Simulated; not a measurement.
# Au2Br6Cs2, PBE: a self-consistent calculation at fixed positions

Program: an electronic-structure code (development build), plane waves with its own PAW datasets. The cell is a slab in vacuum. It was generated, and needn't be a real material.

## Input

Lengths are in Å, energies in eV and positions fractional. Keys for the starting density, mixing and convergence are left out.

```yaml
crystal:
  lattice:
    - [8.062016, 0.0, 0.0]
    - [0.211045, 11.129498, 0.0]
    - [0.0, 0.0, 19.33983035]
  atoms:
    - { symbol: Au, position: [0.938895, 0.097094, 0.44257754] }
    - { symbol: Au, position: [0.928212, 0.615088, 0.4505951] }
    - { symbol: Br, position: [0.931806, 0.324337, 0.44450494] }
    - { symbol: Br, position: [0.702899, 0.121026, 0.53233359] }
    - { symbol: Br, position: [0.909029, 0.907992, 0.44818771] }
    - { symbol: Br, position: [0.621372, 0.590719, 0.55309668] }
    - { symbol: Br, position: [0.119919, 0.635327, 0.53890294] }
    - { symbol: Br, position: [0.16818, 0.088399, 0.56049253] }
    - { symbol: Cs, position: [0.409745, 0.855528, 0.44498576] }
    - { symbol: Cs, position: [0.414718, 0.353575, 0.43950748] }
kpoints:
  mp_grid: { grid: [3, 2, 1], shift: [0.0, 0.5, 0.0] }
magnetization:
  spin_polarized: false
scf:
  occupations: { method: fermi_dirac }
  lower_state_search: "off"
hamiltonian:
  pseudopotentials: { kind: paw }
  xc: pbe
efield:
  axis: 3
  dipole_correction: true
  amplitude: 0.021
basis:
  ecutwfc: 420
```

## Result

- Free energy: -54342.5805 eV per cell, -5434.2581 eV per atom (its zero depends on the PAW datasets)
- Energy extrapolated to zero smearing: -54342.4630 eV per cell
- Valence electrons: 98
- k-points at the start of the run: 3
- Spin: not polarised

Electrons near each atom are the smooth valence density's integral over a sphere (radii in Å: Au 1.40, Br 1.40, Cs 1.40). The spheres may overlap, only waves up to 11 Å⁻¹ are summed, and the values aren't ionic charges.

| Atom | Electrons |
|---|---|
| Au 1 | 18.04 |
| Au 2 | 17.71 |
| Br 3 | 6.05 |
| Br 4 | 5.97 |
| Br 5 | 6.45 |
| Br 6 | 5.91 |
| Br 7 | 6.11 |
| Br 8 | 5.92 |
| Cs 9 | 6.66 |
| Cs 10 | 6.66 |

Long-wave Fourier components of the smooth valence density, as its integral over the cell times exp(-iG·r), in electrons:

| h k l | d, Å | Re | Im |
|---|---|---|---|
| 0 0 1 | 19.340 | -90.9 | -14.8 |
| 0 1 0 | 11.130 | 4.35 | -0.30 |
| 0 0 2 | 9.670 | 71.6 | 26.5 |
| 0 1 1 | 9.646 | -5.09 | -1.62 |
| 0 1 -1 | 9.646 | -2.57 | 1.45 |
| 1 0 0 | 8.061 | 32.0 | 13.2 |
| 1 0 1 | 7.440 | -25.6 | -22.1 |
| 1 0 -1 | 7.440 | -34.3 | -3.12 |
| 0 1 2 | 7.300 | 4.48 | 3.75 |
| 0 1 -2 | 7.300 | 0.39 | -1.67 |
| 1 1 0 | 6.588 | 6.44 | -0.42 |
| 1 -1 0 | 6.470 | 3.87 | 0.28 |
| 0 0 3 | 6.447 | -45.3 | -32.8 |
| 1 1 1 | 6.236 | -4.17 | -0.75 |

This state isn't known to be the ground state.
